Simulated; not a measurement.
# Mg6Zn2, r2SCAN: a self-consistent calculation at fixed positions

Program: an electronic-structure code (development build), plane waves with its own PAW datasets. The cell is a crystal's, with a point defect. It was generated, and needn't be a real material.

## Input

Lengths are in Å, energies in eV and positions fractional. Keys for the starting density, mixing and convergence are left out.

```yaml
crystal:
  lattice:
    - [-2.241752, 6.568113, 4.176448]
    - [4.580762, 0.018963, 0.020833]
    - [2.279678, 2.265111, -4.274137]
  atoms:
    - { symbol: Mg, position: [0.017484, 0.039534, 0.966622] }
    - { symbol: Zn, position: [0.450352, 0.939854, 0.488029] }
    - { symbol: Mg, position: [0.229629, 0.514196, 0.22418] }
    - { symbol: Zn, position: [0.730566, 0.434546, 0.77642] }
    - { symbol: Mg, position: [0.111445, 0.750421, 0.632896] }
    - { symbol: Mg, position: [0.609586, 0.767537, 0.095851] }
    - { symbol: Mg, position: [0.379263, 0.347472, 0.823004] }
    - { symbol: Mg, position: [0.870061, 0.230089, 0.349328] }
kpoints:
  mp_grid: { grid: [3, 5, 4], shift: [0.5, 0.0, 0.0] }
magnetization:
  spin_polarized: false
scf:
  occupations: { method: fermi_dirac }
  lower_state_search: "off"
hamiltonian:
  pseudopotentials: { kind: paw }
  xc: r2scan
basis:
  ecutwfc: 500
```

## Result

- Free energy: -18208.9029 eV per cell, -2276.1129 eV per atom (its zero depends on the PAW datasets)
- Energy extrapolated to zero smearing: -18208.8606 eV per cell
- Valence electrons: 84
- k-points at the start of the run: 31
- Spin: not polarised

Electrons near each atom are the smooth valence density's integral over a sphere (radii in Å: Mg 1.40, Zn 1.40). The spheres may overlap, only waves up to 11 Å⁻¹ are summed, and the values aren't ionic charges.

| Atom | Electrons |
|---|---|
| Mg 1 | 8.91 |
| Zn 2 | 11.11 |
| Mg 3 | 8.93 |
| Zn 4 | 11.05 |
| Mg 5 | 8.93 |
| Mg 6 | 8.80 |
| Mg 7 | 8.96 |
| Mg 8 | 8.81 |

Long-wave Fourier components of the smooth valence density, as its integral over the cell times exp(-iG·r), in electrons:

| h k l | d, Å | Re | Im |
|---|---|---|---|
| 1 0 0 | 7.770 | -2.11 | -2.25 |
| 0 0 1 | 4.826 | 1.17 | 5.04 |
| 1 0 -1 | 4.259 | 3.17 | 5.80 |
| 0 1 0 | 4.050 | -2.82 | -0.08 |
| 1 -1 -1 | 4.019 | -1.29 | -0.73 |
| 0 1 1 | 3.970 | -2.89 | -8.53 |
| 1 -1 0 | 3.958 | -4.30 | 5.34 |
| 1 0 1 | 3.956 | 0.98 | 2.76 |
| 2 0 0 | 3.885 | 1.33 | -0.22 |
| 1 1 0 | 3.311 | 8.70 | -5.10 |
| 2 -1 -1 | 3.270 | -5.83 | -6.39 |
| 1 1 1 | 3.193 | 0.54 | 8.12 |
| 2 -1 0 | 3.166 | 3.74 | -3.46 |
| 2 0 -1 | 3.155 | -3.55 | -9.69 |

This state isn't known to be the ground state.
